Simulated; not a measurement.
# PdCdF6, PBEsol: a self-consistent calculation at fixed positions

Program: an electronic-structure code (development build), plane waves with its own PAW datasets. The cell is a known structure type with other elements put in, at an estimated volume. It was generated, and needn't be a real material.

## Input

Lengths are in Å, energies in eV and positions fractional. Keys for the starting density, mixing and convergence are left out.

```yaml
crystal:
  lattice:
    - [5.187324, 0.0, 0.0]
    - [-2.593662, 4.492359, 0.0]
    - [0.0, -2.994902, 4.91344]
  atoms:
    - { symbol: Pd, position: [0.0, 0.0, 0.0] }
    - { symbol: Cd, position: [0.5, 0.0, 0.5] }
    - { symbol: F, position: [0.2743, 0.1651, 0.7361] }
    - { symbol: F, position: [0.571, 0.8453, 0.7361] }
    - { symbol: F, position: [0.8908, 0.4618, 0.7361] }
    - { symbol: F, position: [0.7257, 0.8349, 0.2639] }
    - { symbol: F, position: [0.429, 0.1547, 0.2639] }
    - { symbol: F, position: [0.1092, 0.5382, 0.2639] }
kpoints:
  mp_grid: { grid: [4, 5, 4], shift: [0.0, 0.0, 0.5] }
magnetization:
  spin_polarized: false
scf:
  occupations: { method: fermi_dirac }
  lower_state_search: "off"
hamiltonian:
  pseudopotentials: { kind: paw }
  xc: pbesol
basis:
  ecutwfc: 420
```

## Result

- Free energy: -19885.4742 eV per cell, -2485.6843 eV per atom (its zero depends on the PAW datasets)
- Energy extrapolated to zero smearing: -19885.4184 eV per cell
- Valence electrons: 80
- k-points at the start of the run: 40
- Spin: not polarised

Electrons near each atom are the smooth valence density's integral over a sphere (radii in Å: Pd 1.40, Cd 1.40, F 0.96). The spheres may overlap, only waves up to 11 Å⁻¹ are summed, and the values aren't ionic charges.

| Atom | Electrons |
|---|---|
| Pd 1 | 16.61 |
| Cd 2 | 19.57 |
| F 3 | 6.62 |
| F 4 | 6.62 |
| F 5 | 6.62 |
| F 6 | 6.62 |
| F 7 | 6.62 |
| F 8 | 6.62 |

Long-wave Fourier components of the smooth valence density, as its integral over the cell times exp(-iG·r), in electrons:

| h k l | d, Å | Re | Im |
|---|---|---|---|
| 0 0 1 | 4.913 | -5.30 | 0.00 |
| 1 0 0 | 4.297 | -5.45 | 0.00 |
| 1 -1 0 | 4.297 | -5.45 | 0.00 |
| 0 1 -1 | 4.297 | -5.45 | 0.00 |
| 1 0 -1 | 3.836 | 29.6 | 0.00 |
| 1 -1 1 | 3.836 | 29.6 | 0.00 |
| 0 1 0 | 3.836 | 29.6 | 0.00 |
| 0 1 -2 | 2.849 | 23.2 | 0.00 |
| 1 0 1 | 2.849 | 23.2 | 0.00 |
| 1 -1 -1 | 2.849 | 23.2 | 0.00 |
| 2 -1 0 | 2.594 | 7.73 | 0.00 |
| 1 1 -1 | 2.594 | 7.73 | 0.00 |
| 1 -2 1 | 2.594 | 7.73 | 0.00 |
| 0 1 1 | 2.465 | 0.60 | 0.00 |

This state isn't known to be the ground state.
